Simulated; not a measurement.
# Be3F6, r2SCAN: a self-consistent calculation at fixed positions

Program: an electronic-structure code (development build), plane waves with its own PAW datasets. The cell is a known structure type with other elements put in, at an estimated volume, with no exact symmetry. It was generated, and needn't be a real material.

## Input

Lengths are in Å, energies in eV and positions fractional. Keys for the starting density, mixing and convergence are left out.

```yaml
crystal:
  lattice:
    - [2.54477374, 4.33009455, 0.0505834]
    - [-2.40893424, 4.25166744, 0.0047961]
    - [0.05027244, 0.03510623, 5.5228363]
  atoms:
    - { symbol: Be, position: [0.503533, 0.502189, 0.989365] }
    - { symbol: Be, position: [0.527574, 0.989486, 0.321476] }
    - { symbol: Be, position: [0.983185, 0.489127, 0.644038] }
    - { symbol: F, position: [0.188903, 0.212716, 0.501091] }
    - { symbol: F, position: [0.805488, 0.409109, 0.830976] }
    - { symbol: F, position: [0.590296, 0.175547, 0.18] }
    - { symbol: F, position: [0.790265, 0.794226, 0.49903] }
    - { symbol: F, position: [0.189346, 0.600167, 0.85188] }
    - { symbol: F, position: [0.417052, 0.804218, 0.180668] }
kpoints:
  mp_grid: { grid: [4, 4, 3], shift: [0.5, 0.5, 0.0] }
magnetization:
  spin_polarized: false
scf:
  occupations: { method: methfessel_paxton, width: 0.1386 }
  lower_state_search: "off"
hamiltonian:
  pseudopotentials: { kind: paw }
  xc: r2scan
basis:
  ecutwfc: 500
```

## Result

- Free energy: -5151.2801 eV per cell, -572.3645 eV per atom (its zero depends on the PAW datasets)
- Energy extrapolated to zero smearing: -5151.2801 eV per cell
- Valence electrons: 48
- k-points at the start of the run: 24
- Spin: not polarised

Electrons near each atom are the smooth valence density's integral over a sphere (radii in Å: Be 1.31, F 0.96). The spheres may overlap, only waves up to 11 Å⁻¹ are summed, and the values aren't ionic charges.

| Atom | Electrons |
|---|---|
| Be 1 | 3.85 |
| Be 2 | 6.59 |
| Be 3 | 5.64 |
| F 4 | 6.84 |
| F 5 | 6.84 |
| F 6 | 6.88 |
| F 7 | 6.85 |
| F 8 | 6.78 |
| F 9 | 6.84 |

Long-wave Fourier components of the smooth valence density, as its integral over the cell times exp(-iG·r), in electrons:

| h k l | d, Å | Re | Im |
|---|---|---|---|
| 0 0 1 | 5.522 | -0.54 | -0.96 |
| 1 0 0 | 4.348 | -3.09 | 0.76 |
| 1 1 0 | 4.289 | -6.72 | -0.50 |
| 0 1 0 | 4.231 | -2.96 | 0.57 |
| 1 0 1 | 3.453 | -6.40 | 12.8 |
| 1 1 1 | 3.408 | 13.8 | 2.07 |
| 1 0 -1 | 3.380 | -6.12 | -14.2 |
| 0 1 -1 | 3.374 | -7.02 | 13.9 |
| 1 1 -1 | 3.367 | 12.3 | 0.17 |
| 0 1 1 | 3.343 | -6.17 | -12.4 |
| 0 0 2 | 2.761 | -0.51 | 1.40 |
| 2 1 0 | 2.511 | -4.22 | -1.10 |
| 1 -1 0 | 2.476 | -6.40 | 1.29 |
| 1 2 0 | 2.443 | -5.14 | 1.28 |

This state isn't known to be the ground state.
